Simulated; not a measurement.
# NaSb2O6, a composed functional: a self-consistent calculation at fixed positions

Program: an electronic-structure code (development build), plane waves with its own PAW datasets. The cell is a crystal's, with a point defect. It was generated, and needn't be a real material.

## Input

Lengths are in Å, energies in eV and positions fractional. Keys for the starting density, mixing and convergence are left out.

```yaml
crystal:
  lattice:
    - [2.356141, 4.502437, 0.088508]
    - [-2.63689, 4.664527, 0.136152]
    - [0.045852, -2.925707, 5.587712]
  atoms:
    - { symbol: Na, position: [0.350504, 0.362124, 0.076445] }
    - { symbol: Sb, position: [0.84185, 0.853691, 0.519415] }
    - { symbol: Sb, position: [0.166737, 0.144527, 0.481792] }
    - { symbol: O, position: [0.817308, 0.033464, 0.293453] }
    - { symbol: O, position: [0.443452, 0.8076, 0.291312] }
    - { symbol: O, position: [0.044509, 0.435683, 0.290999] }
    - { symbol: O, position: [0.206511, 0.947184, 0.713553] }
    - { symbol: O, position: [0.563584, 0.19797, 0.711734] }
    - { symbol: O, position: [0.95427, 0.573754, 0.712865] }
kpoints:
  mp_grid: { grid: [3, 3, 2], shift: [0, 0, 0] }
magnetization:
  spin_polarized: false
scf:
  occupations: { method: fermi_dirac }
hamiltonian:
  pseudopotentials: { kind: paw }
  xc:
    exchange: pbe
    correlation: pbe
    exx: [{ coeff: 0.174, omega: 0.436 }, { coeff: 0.031 }]
total_charge: -1
basis:
  ecutwfc: 420
```

## Result

The hybrid ran on the mesh above. Its free energy and density were then corrected to a 4×4×3 mesh, by adding the change that a PBE run showed between the two meshes.

- Free energy: -17854.9350 eV per cell, -1983.8817 eV per atom (its zero depends on the PAW datasets)
- Valence electrons: 76
- k-points at the start of the run: 10
- Spin: not polarised

Electrons near each atom are the smooth valence density's integral over a sphere (radii in Å: Na 1.40, Sb 1.40, O 0.95). The spheres may overlap, only waves up to 11 Å⁻¹ are summed, and the values aren't ionic charges.

| Atom | Electrons |
|---|---|
| Na 1 | 8.37 |
| Sb 2 | 14.10 |
| Sb 3 | 14.03 |
| O 4 | 5.83 |
| O 5 | 5.82 |
| O 6 | 5.76 |
| O 7 | 5.76 |
| O 8 | 5.78 |
| O 9 | 5.72 |

Long-wave Fourier components of the smooth valence density, as its integral over the cell times exp(-iG·r), in electrons:

| h k l | d, Å | Re | Im |
|---|---|---|---|
| 0 0 1 | 5.657 | -25.6 | -3.39 |
| 0 1 0 | 4.387 | 12.7 | -4.77 |
| 1 1 -1 | 4.365 | 9.64 | 5.01 |
| 1 0 0 | 4.146 | 10.7 | -6.29 |
| 1 1 0 | 4.106 | -13.3 | 7.47 |
| 0 1 -1 | 3.914 | -15.8 | -7.18 |
| 1 0 -1 | 3.799 | -13.3 | -6.43 |
| 0 1 1 | 3.145 | -17.6 | -2.89 |
| 1 1 -2 | 3.041 | -14.5 | 2.62 |
| 1 0 1 | 3.021 | -15.1 | -3.27 |
| 0 0 2 | 2.829 | -2.99 | -4.79 |
| 1 1 1 | 2.788 | 3.58 | 6.34 |
| 1 2 -1 | 2.676 | 9.58 | -0.28 |
| 0 1 -2 | 2.662 | 6.40 | -6.88 |

This state isn't known to be the ground state.
